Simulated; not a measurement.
# Se2Zr2Cs2, PBE: a self-consistent calculation at fixed positions

Program: an electronic-structure code (development build), plane waves with its own PAW datasets. The cell is a known structure type with other elements put in, at an estimated volume. It was generated, and needn't be a real material.

## Input

Lengths are in Å, energies in eV and positions fractional. Keys for the starting density, mixing and convergence are left out.

```yaml
crystal:
  lattice:
    - [4.861633, 0.0, 0.0]
    - [0.0, 4.861633, 0.0]
    - [0.0, 0.0, 7.922213]
  atoms:
    - { symbol: Se, position: [0.25, 0.25, 0.21] }
    - { symbol: Se, position: [0.75, 0.75, 0.79] }
    - { symbol: Zr, position: [0.75, 0.25, 0.0] }
    - { symbol: Zr, position: [0.25, 0.75, 0.0] }
    - { symbol: Cs, position: [0.25, 0.25, 0.65] }
    - { symbol: Cs, position: [0.75, 0.75, 0.35] }
kpoints:
  mp_grid: { grid: [4, 4, 3], shift: [0.5, 0.5, 0.5] }
magnetization:
  spin_polarized: false
scf:
  occupations: { method: fermi_dirac }
  lower_state_search: "off"
hamiltonian:
  pseudopotentials: { kind: paw }
  xc: pbe
basis:
  ecutwfc: 420
```

## Result

- Free energy: -30649.9895 eV per cell, -5108.3316 eV per atom (its zero depends on the PAW datasets)
- Energy extrapolated to zero smearing: -30649.8847 eV per cell
- Valence electrons: 74
- k-points at the start of the run: 6
- Spin: not polarised

Electrons near each atom are the smooth valence density's integral over a sphere (radii in Å: Se 1.40, Zr 1.40, Cs 1.40). The spheres may overlap, only waves up to 11 Å⁻¹ are summed, and the values aren't ionic charges.

| Atom | Electrons |
|---|---|
| Se 1 | 15.03 |
| Se 2 | 15.03 |
| Zr 3 | 9.94 |
| Zr 4 | 9.94 |
| Cs 5 | 6.74 |
| Cs 6 | 6.74 |

Long-wave Fourier components of the smooth valence density, as its integral over the cell times exp(-iG·r), in electrons:

| h k l | d, Å | Re | Im |
|---|---|---|---|
| 0 0 1 | 7.922 | 20.1 | 0.00 |
| 0 1 1 | 4.144 | -17.2 | 0.00 |
| 0 1 -1 | 4.144 | 17.2 | 0.00 |
| 1 0 1 | 4.144 | -17.2 | 0.00 |
| 1 0 -1 | 4.144 | 17.2 | 0.00 |
| 0 0 2 | 3.961 | -9.59 | 0.00 |
| 1 1 0 | 3.438 | -17.7 | 0.00 |
| 1 -1 0 | 3.438 | 17.7 | 0.00 |
| 1 1 1 | 3.154 | 10.8 | 0.00 |
| 1 1 -1 | 3.154 | 10.8 | 0.00 |
| 1 -1 1 | 3.154 | -10.8 | 0.00 |
| 1 -1 -1 | 3.154 | -10.8 | 0.00 |
| 0 1 2 | 3.071 | -16.5 | 0.00 |
| 0 1 -2 | 3.071 | 16.5 | 0.00 |

This state isn't known to be the ground state.
